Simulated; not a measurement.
# S2Be2O8, r2SCAN: a self-consistent calculation at fixed positions

Program: an electronic-structure code (development build), plane waves with its own PAW datasets. The cell is strained, with displaced atoms. It was generated, and needn't be a real material.

## Input

Lengths are in Å, energies in eV and positions fractional. Keys for the starting density, mixing and convergence are left out.

```yaml
crystal:
  lattice:
    - [-2.361421, 6.722806, 3.497785]
    - [4.477342, -0.029974, -0.101237]
    - [2.301472, 2.177804, -3.413551]
  atoms:
    - { symbol: S, position: [0.001558, 0.994576, 0.007651] }
    - { symbol: S, position: [0.498099, 0.002642, 0.484592] }
    - { symbol: Be, position: [0.370407, 0.227842, 0.888015] }
    - { symbol: Be, position: [0.876616, 0.246716, 0.395063] }
    - { symbol: O, position: [0.177686, 0.988865, 0.931286] }
    - { symbol: O, position: [0.677587, 0.999161, 0.413848] }
    - { symbol: O, position: [0.499812, 0.106764, 0.763048] }
    - { symbol: O, position: [0.003317, 0.109576, 0.271913] }
    - { symbol: O, position: [0.445043, 0.256106, 0.181383] }
    - { symbol: O, position: [0.952515, 0.250797, 0.700871] }
    - { symbol: O, position: [0.376151, 0.624009, 0.641906] }
    - { symbol: O, position: [0.866251, 0.624391, 0.136285] }
kpoints:
  mp_grid: { grid: [3, 5, 5], shift: [0.0, 0.0, 0.5] }
magnetization:
  spin_polarized: false
scf:
  occupations: { method: fermi_dirac }
  lower_state_search: "off"
hamiltonian:
  pseudopotentials: { kind: paw }
  xc: r2scan
basis:
  ecutwfc: 500
```

## Result

- Free energy: -6548.5189 eV per cell, -545.7099 eV per atom (its zero depends on the PAW datasets)
- Energy extrapolated to zero smearing: -6548.5189 eV per cell
- Valence electrons: 64
- k-points at the start of the run: 38
- Spin: not polarised

Electrons near each atom are the smooth valence density's integral over a sphere (radii in Å: S 1.32, Be 1.31, O 0.95). The spheres may overlap, only waves up to 11 Å⁻¹ are summed, and the values aren't ionic charges.

| Atom | Electrons |
|---|---|
| S 1 | 9.92 |
| S 2 | 9.85 |
| Be 3 | 5.95 |
| Be 4 | 5.50 |
| O 5 | 6.06 |
| O 6 | 6.02 |
| O 7 | 5.93 |
| O 8 | 5.94 |
| O 9 | 6.14 |
| O 10 | 6.15 |
| O 11 | 6.08 |
| O 12 | 6.05 |

Long-wave Fourier components of the smooth valence density, as the integral over the cell of the density times exp(-iG·r), in electrons:

| h k l | d, Å | Re | Im |
|---|---|---|---|
| 1 0 0 | 7.498 | -0.16 | -0.27 |
| 0 0 1 | 3.992 | 0.69 | -0.52 |
| 0 1 1 | 3.849 | -0.04 | -0.56 |
| 1 -1 -1 | 3.811 | 16.2 | -11.2 |
| 1 -1 0 | 3.801 | 0.37 | -0.26 |
| 2 0 0 | 3.749 | 17.4 | 9.37 |
| 1 0 1 | 3.686 | 16.2 | -10.1 |
| 0 1 0 | 3.655 | 16.2 | -10.1 |
| 1 0 -1 | 3.381 | 1.23 | -0.27 |
| 2 -1 0 | 3.175 | 6.18 | -0.38 |
| 1 1 1 | 3.135 | 5.74 | 1.25 |
| 2 -1 -1 | 3.075 | -0.03 | 0.26 |
| 1 1 0 | 2.936 | 0.03 | -0.29 |
| 2 0 1 | 2.886 | -0.92 | 1.07 |

This state isn't known to be the ground state.
